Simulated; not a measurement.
# YCuGa3, a composed functional: a self-consistent calculation at fixed positions

Program: an electronic-structure code (development build), plane waves with its own PAW datasets. The cell is a known structure type with other elements put in, at an estimated volume. It was generated, and needn't be a real material.

## Input

Lengths are in Å, energies in eV and positions fractional. Keys for the starting density, mixing and convergence are left out.

```yaml
crystal:
  lattice:
    - [0.0, 4.150781, 0.0]
    - [4.150781, 0.0, 0.0]
    - [2.075391, 2.075391, -5.098328]
  atoms:
    - { symbol: "Y", position: [0.1365, 0.1365, 0.727] }
    - { symbol: Cu, position: [0.5221, 0.5221, 0.9558] }
    - { symbol: Ga, position: [0.8858, 0.3858, 0.2284] }
    - { symbol: Ga, position: [0.3858, 0.8858, 0.2284] }
    - { symbol: Ga, position: [0.7504, 0.7504, 0.4992] }
kpoints:
  mp_grid: { grid: [3, 3, 3], shift: [0, 0, 0] }
magnetization:
  spin_polarized: false
scf:
  occupations: { method: fermi_dirac }
hamiltonian:
  pseudopotentials: { kind: paw }
  xc: { preset: r2scan0, exx: 0.24 }
basis:
  ecutwfc: 500
```

## Result

The hybrid ran on the mesh above. Its free energy and density were then corrected to a 5×5×4 mesh, by adding the change that an r2SCAN run showed between the two meshes.

- Free energy: -21858.5307 eV per cell, -4371.7061 eV per atom (its zero depends on the PAW datasets)
- Valence electrons: 69
- k-points at the start of the run: 6
- Spin: not polarised

Electrons near each atom are the smooth valence density's integral over a sphere (radii in Å: Y 1.40, Cu 1.40, Ga 1.40). The spheres may overlap, only waves up to 11 Å⁻¹ are summed, and the values aren't ionic charges.

| Atom | Electrons |
|---|---|
| Y 1 | 8.73 |
| Cu 2 | 18.90 |
| Ga 3 | 12.35 |
| Ga 4 | 12.35 |
| Ga 5 | 12.47 |

Long-wave Fourier components of the smooth valence density, as its integral over the cell times exp(-iG·r), in electrons:

| h k l | d, Å | Re | Im |
|---|---|---|---|
| 0 0 1 | 5.098 | 7.21 | -9.55 |
| 0 1 0 | 3.845 | -11.6 | 7.50 |
| 0 1 1 | 3.845 | -11.6 | -7.50 |
| 1 0 0 | 3.845 | -11.6 | 7.50 |
| 1 0 1 | 3.845 | -11.6 | -7.50 |
| 1 1 1 | 2.935 | 10.4 | 0.00 |
| 1 -1 0 | 2.935 | 10.4 | 0.00 |
| 0 1 -1 | 2.630 | -16.3 | -5.25 |
| 1 0 2 | 2.630 | -16.3 | 5.25 |
| 1 0 -1 | 2.630 | -16.3 | -5.25 |
| 0 1 2 | 2.630 | -16.3 | 5.25 |
| 0 0 2 | 2.549 | -0.22 | 1.59 |
| 1 1 0 | 2.544 | 1.83 | -24.1 |
| 1 -1 1 | 2.544 | 1.82 | 24.1 |

This state isn't known to be the ground state.
